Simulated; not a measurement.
# NaCrSe2, a composed functional: a self-consistent calculation at fixed positions

Program: an electronic-structure code (development build), plane waves with its own PAW datasets. The cell is strained, with displaced atoms. It was generated, and needn't be a real material.

## Input

Lengths are in Å, energies in eV and positions fractional. Keys for the starting density, mixing and convergence are left out.

```yaml
crystal:
  lattice:
    - [1.827648, 3.197476, 0.001479]
    - [-1.86127, 3.216888, 0.022295]
    - [-0.026415, -2.113313, 6.739504]
  atoms:
    - { symbol: Na, position: [0.534967, 0.448196, 0.482634], spin: 0.0 }
    - { symbol: Cr, position: [0.011809, 0.980296, 0.008218], spin: 3.0 }
    - { symbol: Se, position: [0.3039, 0.308622, 0.794552], spin: 0.0 }
    - { symbol: Se, position: [0.709802, 0.735632, 0.206461], spin: 0.0 }
kpoints:
  mp_grid: { grid: [4, 3, 2], shift: [0, 0, 0] }
magnetization:
  spin_polarized: true
scf:
  occupations: { method: fermi_dirac, width: 0.0366 }
hamiltonian:
  pseudopotentials: { kind: paw }
  xc:
    exchange: pbe
    correlation: pbe
    exx: { coeff: 0.24, omega: 0.111 }
basis:
  ecutwfc: 420
```

## Result

The hybrid ran on the mesh above. Its free energy and density were then corrected to a 6×6×3 mesh, by adding the change that a PBE run showed between the two meshes.

- Free energy: -15808.1308 eV per cell, -3952.0327 eV per atom (its zero depends on the PAW datasets)
- Valence electrons: 55
- k-points at the start of the run: 14
- Spin: collinear
- Total spin moment of the cell: about 3.0 μB

Electrons near each atom are the smooth valence density's integral over a sphere (radii in Å: Na 1.40, Cr 1.40, Se 1.40). The spheres may overlap, only waves up to 11 Å⁻¹ are summed, and the values aren't ionic charges. The spin moments are the program's own, from other spheres that don't overlap.

| Atom | Electrons | Spin moment, μB |
|---|---|---|
| Na 1 | 8.33 | 0.00 |
| Cr 2 | 13.25 | 2.92 |
| Se 3 | 15.19 | -0.11 |
| Se 4 | 15.26 | -0.09 |

Long-wave Fourier components of the smooth valence density, as the integral over the cell of the density times exp(-iG·r), in electrons:

| h k l | d, Å | Re | Im |
|---|---|---|---|
| 0 0 1 | 6.747 | 12.5 | -1.56 |
| 0 0 2 | 3.373 | -3.29 | 0.62 |
| 0 1 0 | 3.179 | -1.97 | -0.28 |
| 1 1 -1 | 3.164 | 8.28 | -0.02 |
| 1 0 0 | 3.142 | -3.60 | 1.06 |
| 1 1 0 | 3.064 | -2.77 | 4.67 |
| 0 1 -1 | 3.050 | -6.08 | 6.11 |
| 1 0 -1 | 3.042 | -6.34 | -1.52 |
| 0 1 1 | 2.728 | 32.2 | 0.80 |
| 1 1 -2 | 2.700 | 34.8 | -2.89 |
| 1 0 1 | 2.687 | 31.8 | -2.57 |
| 1 1 1 | 2.523 | -11.4 | 1.25 |
| 1 0 -2 | 2.510 | -2.22 | 3.02 |
| 0 1 -2 | 2.500 | -4.16 | 2.01 |

This state isn't known to be the ground state. The atoms' spin moments are those before the correction to the finer mesh.
